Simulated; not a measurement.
# N4Ag4O12, PBE: a self-consistent calculation at fixed positions

Program: an electronic-structure code (development build), plane waves with its own PAW datasets. The cell is a slab in vacuum. It was generated, and needn't be a real material.

## Input

Lengths are in Å, energies in eV and positions fractional. Keys for the starting density, mixing and convergence are left out.

```yaml
crystal:
  lattice:
    - [6.10287, 0.0, 0.0]
    - [-2.05376, 4.862367, 0.0]
    - [0.0, 0.0, 23.766828]
  atoms:
    - { symbol: "N", position: [0.404034, 0.631344, 0.39075659] }
    - { symbol: "N", position: [0.631389, 0.252655, 0.56688531] }
    - { symbol: "N", position: [0.019626, 0.94268, 0.47821813] }
    - { symbol: "N", position: [0.225672, 0.555332, 0.65280129] }
    - { symbol: Ag, position: [0.026869, 0.954262, 0.35135063] }
    - { symbol: Ag, position: [0.226952, 0.547596, 0.52507896] }
    - { symbol: Ag, position: [0.629893, 0.245878, 0.43786273] }
    - { symbol: Ag, position: [0.845096, 0.88155, 0.61478349] }
    - { symbol: O, position: [0.470989, 0.731063, 0.43904995] }
    - { symbol: O, position: [0.689535, 0.350624, 0.61309057] }
    - { symbol: O, position: [0.379178, 0.799355, 0.35268604] }
    - { symbol: O, position: [0.583398, 0.40148, 0.53095477] }
    - { symbol: O, position: [0.402462, 0.398391, 0.37234799] }
    - { symbol: O, position: [0.609689, 0.995251, 0.55089804] }
    - { symbol: O, position: [0.973687, 0.753802, 0.44312568] }
    - { symbol: O, position: [0.191635, 0.35817, 0.61833091] }
    - { symbol: O, position: [0.001203, 0.179007, 0.46439766] }
    - { symbol: O, position: [0.223824, 0.783283, 0.6420259] }
    - { symbol: O, position: [0.876953, 0.306682, 0.34719871] }
    - { symbol: O, position: [0.079516, 0.915568, 0.52587016] }
kpoints:
  mp_grid: { grid: [3, 4, 1], shift: [0.5, 0.0, 0.0] }
magnetization:
  spin_polarized: false
scf:
  occupations: { method: fermi_dirac }
hamiltonian:
  pseudopotentials: { kind: paw }
  xc: pbe
basis:
  ecutwfc: 420
efield:
  axis: 3
  dipole_correction: true
```

## Result

- Free energy: -38677.7813 eV per cell, -1933.8891 eV per atom (its zero depends on the PAW datasets)
- Energy extrapolated to zero smearing: -38677.5795 eV per cell
- Valence electrons: 168
- k-points at the start of the run: 7
- Spin: not polarised

Electrons near each atom are the smooth valence density's integral over a sphere (radii in Å: N 1.02, Ag 1.40, O 0.95). The spheres may overlap, only waves up to 11 Å⁻¹ are summed, and the values aren't ionic charges.

| Atom | Electrons |
|---|---|
| N 1 | 6.33 |
| N 2 | 6.52 |
| N 3 | 6.65 |
| N 4 | 5.93 |
| Ag 5 | 17.69 |
| Ag 6 | 17.82 |
| Ag 7 | 17.74 |
| Ag 8 | 17.76 |
| O 9 | 5.93 |
| O 10 | 6.03 |
| O 11 | 5.79 |
| O 12 | 5.93 |
| O 13 | 5.82 |
| O 14 | 5.74 |
| O 15 | 5.97 |
| O 16 | 5.85 |
| O 17 | 5.80 |
| O 18 | 5.91 |
| O 19 | 5.24 |
| O 20 | 6.05 |

Long-wave Fourier components of the smooth valence density, as the integral over the cell of the density times exp(-iG·r), in electrons:

| h k l | d, Å | Re | Im |
|---|---|---|---|
| 0 0 1 | 23.767 | -136 | -7.71 |
| 0 0 2 | 11.883 | 60.6 | 7.03 |
| 0 0 3 | 7.922 | 9.15 | 1.50 |
| 0 0 4 | 5.942 | -36.4 | -8.80 |
| 1 0 0 | 5.622 | 12.8 | -2.54 |
| 1 0 1 | 5.471 | -8.81 | 0.65 |
| 1 0 -1 | 5.471 | -4.07 | 0.59 |
| 1 0 2 | 5.082 | -2.98 | -1.26 |
| 1 0 -2 | 5.082 | -9.92 | 5.65 |
| 0 1 0 | 4.862 | 6.67 | 4.83 |
| 0 1 1 | 4.764 | -8.13 | -9.13 |
| 0 1 -1 | 4.764 | 3.30 | 6.51 |
| 0 0 5 | 4.753 | 19.9 | 6.48 |
| 1 -1 0 | 4.690 | 4.73 | 5.24 |

This state isn't known to be the ground state.
